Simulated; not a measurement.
# Re8B8, PBE: a self-consistent calculation at fixed positions

Program: an electronic-structure code (development build), plane waves with its own PAW datasets. The cell is strained, with displaced atoms. It was generated, and needn't be a real material.

## Input

Lengths are in Å, energies in eV and positions fractional. Keys for the starting density, mixing and convergence are left out.

```yaml
crystal:
  lattice:
    - [-0.024627, 0.01006, 4.193284]
    - [5.17235, -5.285865, 2.052938]
    - [5.27603, 5.364918, -2.114996]
  atoms:
    - { symbol: Re, position: [0.995922, 0.623999, 0.373213] }
    - { symbol: Re, position: [0.612944, 0.105876, 0.644888] }
    - { symbol: Re, position: [0.751638, 0.857349, 0.116968] }
    - { symbol: Re, position: [0.62407, 0.393448, 0.860001] }
    - { symbol: Re, position: [0.994288, 0.356263, 0.603137] }
    - { symbol: Re, position: [0.319969, 0.631103, 0.094384] }
    - { symbol: Re, position: [0.287736, 0.107769, 0.8763] }
    - { symbol: Re, position: [0.357324, 0.874385, 0.380525] }
    - { symbol: B, position: [0.573283, 0.582284, 0.441702] }
    - { symbol: B, position: [0.119075, 0.054193, 0.584689] }
    - { symbol: B, position: [0.235078, 0.938462, 0.071339] }
    - { symbol: B, position: [0.158694, 0.411696, 0.922374] }
    - { symbol: B, position: [0.418696, 0.443399, 0.567432] }
    - { symbol: B, position: [0.830712, 0.581318, 0.05186] }
    - { symbol: B, position: [0.746741, 0.057044, 0.934371] }
    - { symbol: B, position: [0.850596, 0.937789, 0.453222] }
kpoints:
  mp_grid: { grid: [5, 3, 3], shift: [0.5, 0.0, 0.0] }
magnetization:
  spin_polarized: false
scf:
  occupations: { method: fermi_dirac }
  lower_state_search: "off"
hamiltonian:
  pseudopotentials: { kind: paw }
  xc: pbe
basis:
  ecutwfc: 420
```

## Result

- Free energy: -88186.8558 eV per cell, -5511.6785 eV per atom (its zero depends on the PAW datasets)
- Energy extrapolated to zero smearing: -88186.7179 eV per cell
- Valence electrons: 144
- k-points at the start of the run: 23
- Spin: not polarised

Electrons near each atom are the smooth valence density's integral over a sphere (radii in Å: Re 1.40, B 1.15). The spheres may overlap, only waves up to 11 Å⁻¹ are summed, and the values aren't ionic charges.

| Atom | Electrons |
|---|---|
| Re 1 | 13.91 |
| Re 2 | 14.08 |
| Re 3 | 14.16 |
| Re 4 | 13.96 |
| Re 5 | 13.87 |
| Re 6 | 13.97 |
| Re 7 | 14.30 |
| Re 8 | 13.90 |
| B 9 | 3.14 |
| B 10 | 3.44 |
| B 11 | 3.17 |
| B 12 | 3.18 |
| B 13 | 3.13 |
| B 14 | 3.35 |
| B 15 | 3.55 |
| B 16 | 3.21 |

Long-wave Fourier components of the smooth valence density, as its integral over the cell times exp(-iG·r), in electrons:

| h k l | d, Å | Re | Im |
|---|---|---|---|
| 0 0 1 | 7.518 | 1.05 | 4.24 |
| 0 1 0 | 7.406 | 1.88 | 4.21 |
| 0 1 -1 | 5.330 | -49.7 | 1.49 |
| 0 1 1 | 5.223 | 48.4 | 5.79 |
| 1 0 0 | 3.909 | -6.52 | -2.30 |
| 1 0 -1 | 3.907 | -7.06 | 6.10 |
| 1 1 -1 | 3.896 | 3.82 | 3.62 |
| 1 1 0 | 3.875 | -8.80 | 0.83 |
| 0 0 2 | 3.759 | 13.4 | 0.77 |
| 0 2 0 | 3.703 | 10.7 | -0.37 |
| 0 1 -2 | 3.380 | -2.65 | 6.78 |
| 0 2 -1 | 3.349 | -0.87 | -9.18 |
| 0 1 2 | 3.325 | -3.29 | 2.58 |
| 0 2 1 | 3.296 | 1.88 | 2.34 |

This state isn't known to be the ground state.
